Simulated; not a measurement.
# Er2Sb2, PBE: a self-consistent calculation at fixed positions

Program: an electronic-structure code (development build), plane waves with its own PAW datasets. The cell is strained, with displaced atoms. It was generated, and needn't be a real material.

## Input

Lengths are in Å, energies in eV and positions fractional. Keys for the starting density, mixing and convergence are left out.

```yaml
crystal:
  lattice:
    - [-3.178384, 0.087771, 3.059695]
    - [3.143983, 0.054022, 3.025294]
    - [-0.033749, 6.032506, 0.141793]
  atoms:
    - { symbol: Er, position: [0.988728, 0.987395, 0.010709] }
    - { symbol: Er, position: [0.519478, 0.520631, 0.460194] }
    - { symbol: Sb, position: [0.998817, 0.993775, 0.44837] }
    - { symbol: Sb, position: [0.495326, 0.563629, 0.997259] }
kpoints:
  mp_grid: { grid: [4, 4, 3], shift: [0.5, 0.0, 0.0] }
magnetization:
  spin_polarized: false
scf:
  occupations: { method: fermi_dirac }
  lower_state_search: "off"
hamiltonian:
  pseudopotentials: { kind: paw }
  xc: pbe
basis:
  ecutwfc: 420
```

## Result

- Free energy: -37143.8354 eV per cell, -9285.9588 eV per atom (its zero depends on the PAW datasets)
- Energy extrapolated to zero smearing: -37143.2839 eV per cell
- Valence electrons: 74
- k-points at the start of the run: 24
- Spin: not polarised

Electrons near each atom are the smooth valence density's integral over a sphere (radii in Å: Er 1.40, Sb 1.40). The spheres may overlap, only waves up to 11 Å⁻¹ are summed, and the values aren't ionic charges.

| Atom | Electrons |
|---|---|
| Er 1 | 20.10 |
| Er 2 | 20.02 |
| Sb 3 | 13.34 |
| Sb 4 | 13.32 |

Long-wave Fourier components of the smooth valence density, as its integral over the cell times exp(-iG·r), in electrons:

| h k l | d, Å | Re | Im |
|---|---|---|---|
| 0 0 1 | 6.027 | 1.25 | -10.1 |
| 1 0 0 | 4.406 | 0.10 | 3.17 |
| 0 1 0 | 4.359 | 1.00 | 8.63 |
| 1 0 1 | 3.629 | 12.2 | -1.73 |
| 0 1 1 | 3.577 | 13.0 | 2.31 |
| 1 0 -1 | 3.489 | 10.9 | -0.58 |
| 0 1 -1 | 3.489 | 11.6 | 3.35 |
| 1 -1 0 | 3.161 | 47.8 | 3.57 |
| 1 1 0 | 3.040 | 46.0 | -4.30 |
| 0 0 2 | 3.014 | 43.1 | 10.7 |
| 1 -1 1 | 2.812 | -0.04 | -3.47 |
| 1 -1 -1 | 2.787 | 0.20 | 10.5 |
| 1 1 1 | 2.767 | 0.00 | -4.75 |
| 1 1 -1 | 2.665 | 1.05 | 8.54 |

This state isn't known to be the ground state.
